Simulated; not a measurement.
# Br2AlLi, PBE0 with spin-orbit coupling: a self-consistent calculation at fixed positions

Program: an electronic-structure code (development build), plane waves with its own PAW datasets. The cell is a known structure type with other elements put in, at an estimated volume. It was generated, and needn't be a real material.

## Input

Lengths are in Å, energies in eV and positions fractional. Keys for the starting density, mixing and convergence are left out.

```yaml
crystal:
  lattice:
    - [4.474407, 0.0, 0.0]
    - [-2.237204, 3.874951, 0.0]
    - [0.0, 0.0, 7.08556]
  atoms:
    - { symbol: Br, position: [0.6667, 0.3333, 0.1275] }
    - { symbol: Br, position: [0.3333, 0.6667, 0.6173] }
    - { symbol: Al, position: [0.3333, 0.6667, 0.0] }
    - { symbol: Li, position: [0.0, 0.0, 0.4004] }
kpoints:
  mp_grid: { grid: [3, 3, 2], shift: [0, 0, 0] }
magnetization:
  noncollinear: true
  spin_orbit: true
scf:
  occupations: { method: fermi_dirac }
hamiltonian:
  pseudopotentials: { kind: paw_fr }
  xc: pbe0
basis:
  ecutwfc: 420
```

## Result

The hybrid ran on the mesh above. Its free energy and density were then corrected to a 5×5×3 mesh, by adding the change that a PBE run showed between the two meshes.

- Free energy: -6313.5385 eV per cell, -1578.3846 eV per atom (its zero depends on the PAW datasets)
- Valence electrons: 20
- k-points at the start of the run: 8
- Spin: spinor wavefunctions, with every site's spin moment under 0.01 μB

Electrons near each atom are the smooth valence density's integral over a sphere (radii in Å: Br 1.40, Al 1.40, Li 1.40). The spheres may overlap, only waves up to 11 Å⁻¹ are summed, and the values aren't ionic charges.

| Atom | Electrons |
|---|---|
| Br 1 | 6.13 |
| Br 2 | 6.08 |
| Al 3 | 1.78 |
| Li 4 | 2.22 |

Long-wave Fourier components of the smooth valence density, as its integral over the cell times exp(-iG·r), in electrons:

| h k l | d, Å | Re | Im |
|---|---|---|---|
| 0 0 1 | 7.086 | -0.22 | -1.70 |
| 0 1 0 | 3.875 | -2.74 | 0.92 |
| 1 0 0 | 3.875 | -2.74 | -0.92 |
| 1 -1 0 | 3.875 | -2.74 | 0.92 |
| 0 0 2 | 3.543 | 1.66 | -5.79 |
| 0 1 1 | 3.400 | -6.01 | -4.75 |
| 0 1 -1 | 3.400 | 2.41 | -2.73 |
| 1 0 1 | 3.400 | 2.41 | 2.73 |
| 1 0 -1 | 3.400 | -6.01 | 4.75 |
| 1 -1 1 | 3.400 | -6.01 | -4.74 |
| 1 -1 -1 | 3.400 | 2.41 | -2.74 |
| 1 0 2 | 2.615 | 0.32 | 3.23 |
| 1 0 -2 | 2.615 | 0.33 | -4.12 |
| 0 1 2 | 2.615 | 0.33 | 4.12 |

This state isn't known to be the ground state.
